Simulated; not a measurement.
# Se8Ag4In4, PBE: a self-consistent calculation at fixed positions

Program: an electronic-structure code (development build), plane waves with its own PAW datasets. The cell is strained, with displaced atoms. It was generated, and needn't be a real material.

## Input

Lengths are in Å, energies in eV and positions fractional. Keys for the starting density, mixing and convergence are left out.

```yaml
crystal:
  lattice:
    - [-3.012586, 8.982066, 5.704344]
    - [6.010872, -0.022416, 0.027711]
    - [2.967755, 2.968191, -5.68725]
  atoms:
    - { symbol: Se, position: [0.186364, 0.380845, 0.93126] }
    - { symbol: Se, position: [0.692191, 0.386686, 0.450799] }
    - { symbol: Se, position: [0.302655, 0.124527, 0.553698] }
    - { symbol: Se, position: [0.798974, 0.123419, 0.058423] }
    - { symbol: Se, position: [0.440144, 0.878385, 0.176628] }
    - { symbol: Se, position: [0.935664, 0.869468, 0.694557] }
    - { symbol: Se, position: [0.070862, 0.620442, 0.313249] }
    - { symbol: Se, position: [0.561259, 0.611827, 0.822329] }
    - { symbol: Ag, position: [0.995106, 0.977618, 0.02053] }
    - { symbol: Ag, position: [0.510834, 0.00146, 0.507943] }
    - { symbol: Ag, position: [0.378739, 0.26133, 0.864267] }
    - { symbol: Ag, position: [0.87849, 0.255651, 0.364071] }
    - { symbol: In, position: [0.250531, 0.486107, 0.246068] }
    - { symbol: In, position: [0.747828, 0.498517, 0.749245] }
    - { symbol: In, position: [0.12407, 0.749794, 0.62435] }
    - { symbol: In, position: [0.617121, 0.758221, 0.12401] }
kpoints:
  mp_grid: { grid: [2, 4, 3], shift: [0.0, 0.5, 0.0] }
magnetization:
  spin_polarized: false
scf:
  occupations: { method: fermi_dirac }
  lower_state_search: "off"
hamiltonian:
  pseudopotentials: { kind: paw }
  xc: pbe
basis:
  ecutwfc: 420
```

## Result

- Free energy: -96511.3091 eV per cell, -6031.9568 eV per atom (its zero depends on the PAW datasets)
- Energy extrapolated to zero smearing: -96511.3079 eV per cell
- Valence electrons: 256
- k-points at the start of the run: 12
- Spin: not polarised

Electrons near each atom are the smooth valence density's integral over a sphere (radii in Å: Se 1.40, Ag 1.40, In 1.40). The spheres may overlap, only waves up to 11 Å⁻¹ are summed, and the values aren't ionic charges.

| Atom | Electrons |
|---|---|
| Se 1 | 15.18 |
| Se 2 | 15.21 |
| Se 3 | 15.20 |
| Se 4 | 15.22 |
| Se 5 | 15.20 |
| Se 6 | 15.16 |
| Se 7 | 15.22 |
| Se 8 | 15.23 |
| Ag 9 | 18.14 |
| Ag 10 | 18.09 |
| Ag 11 | 18.20 |
| Ag 12 | 18.14 |
| In 13 | 11.63 |
| In 14 | 11.69 |
| In 15 | 11.62 |
| In 16 | 11.66 |

Long-wave Fourier components of the smooth valence density, as the integral over the cell of the density times exp(-iG·r), in electrons:

| h k l | d, Å | Re | Im |
|---|---|---|---|
| 1 0 0 | 10.599 | -0.91 | 1.33 |
| 0 0 1 | 6.409 | 1.59 | 0.21 |
| 1 0 -1 | 5.705 | -1.41 | 4.73 |
| 0 1 0 | 5.338 | 8.44 | -10.5 |
| 2 0 0 | 5.300 | 10.5 | 6.91 |
| 1 -1 -1 | 5.298 | 6.54 | -10.3 |
| 1 0 1 | 5.287 | 8.20 | -13.4 |
| 1 -1 0 | 5.250 | 0.17 | -0.17 |
| 0 1 1 | 5.201 | 0.91 | -0.09 |
| 1 1 0 | 4.398 | -0.66 | 4.77 |
| 2 -1 -1 | 4.381 | 1.78 | -2.33 |
| 2 0 -1 | 4.268 | 3.47 | 4.34 |
| 2 -1 0 | 4.253 | 0.33 | -6.14 |
| 1 1 1 | 4.222 | -0.15 | 5.09 |

This state isn't known to be the ground state.
